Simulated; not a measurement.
# HgO2, PBE: a self-consistent calculation at fixed positions

Program: an electronic-structure code (development build), plane waves with its own PAW datasets. The cell is strained, with displaced atoms. It was generated, and needn't be a real material.

## Input

Lengths are in Å, energies in eV and positions fractional. Keys for the starting density, mixing and convergence are left out.

```yaml
crystal:
  lattice:
    - [2.293339, 2.799872, -1.4e-05]
    - [2.292646, -2.799304, -0.000482]
    - [1.142968, -0.000145, -3.425982]
  atoms:
    - { symbol: Hg, position: [0.94452, 0.0194, 0.022173] }
    - { symbol: O, position: [0.490474, 0.500087, 0.66576] }
    - { symbol: O, position: [0.506572, 0.49923, 0.272739] }
kpoints:
  mp_grid: { grid: [5, 5, 5], shift: [0.0, 0.0, 0.5] }
magnetization:
  spin_polarized: false
scf:
  occupations: { method: gaussian, width: 0.0116 }
  lower_state_search: "off"
hamiltonian:
  pseudopotentials: { kind: paw }
  xc: pbe
basis:
  ecutwfc: 420
```

## Result

- Free energy: -14942.4951 eV per cell, -4980.8317 eV per atom (its zero depends on the PAW datasets)
- Energy extrapolated to zero smearing: -14942.4951 eV per cell
- Valence electrons: 32
- k-points at the start of the run: 63
- Spin: not polarised

Electrons near each atom are the smooth valence density's integral over a sphere (radii in Å: Hg 1.40, O 0.95). The spheres may overlap, only waves up to 11 Å⁻¹ are summed, and the values aren't ionic charges.

| Atom | Electrons |
|---|---|
| Hg 1 | 18.46 |
| O 2 | 5.64 |
| O 3 | 5.68 |

Long-wave Fourier components of the smooth valence density, as its integral over the cell times exp(-iG·r), in electrons:

| h k l | d, Å | Re | Im |
|---|---|---|---|
| 1 0 0 | 3.436 | 3.59 | 4.60 |
| 0 1 0 | 3.435 | 4.30 | -1.69 |
| 0 0 1 | 3.426 | 10.7 | -2.44 |
| 1 0 1 | 2.801 | 14.4 | 3.02 |
| 0 1 1 | 2.801 | 13.9 | -2.54 |
| 1 -1 0 | 2.800 | 18.5 | 5.36 |
| 1 1 0 | 2.175 | 15.2 | 2.09 |
| 1 1 1 | 2.174 | 6.58 | 0.31 |
| 1 0 -1 | 2.170 | 9.55 | 3.85 |
| 0 1 -1 | 2.170 | 10.9 | -0.26 |
| 1 -1 -1 | 2.168 | 5.56 | 5.35 |
| 1 -1 1 | 2.168 | 6.03 | 2.38 |
| 2 0 0 | 1.718 | 9.04 | 3.91 |
| 0 2 0 | 1.717 | 10.3 | -1.42 |

This state isn't known to be the ground state.
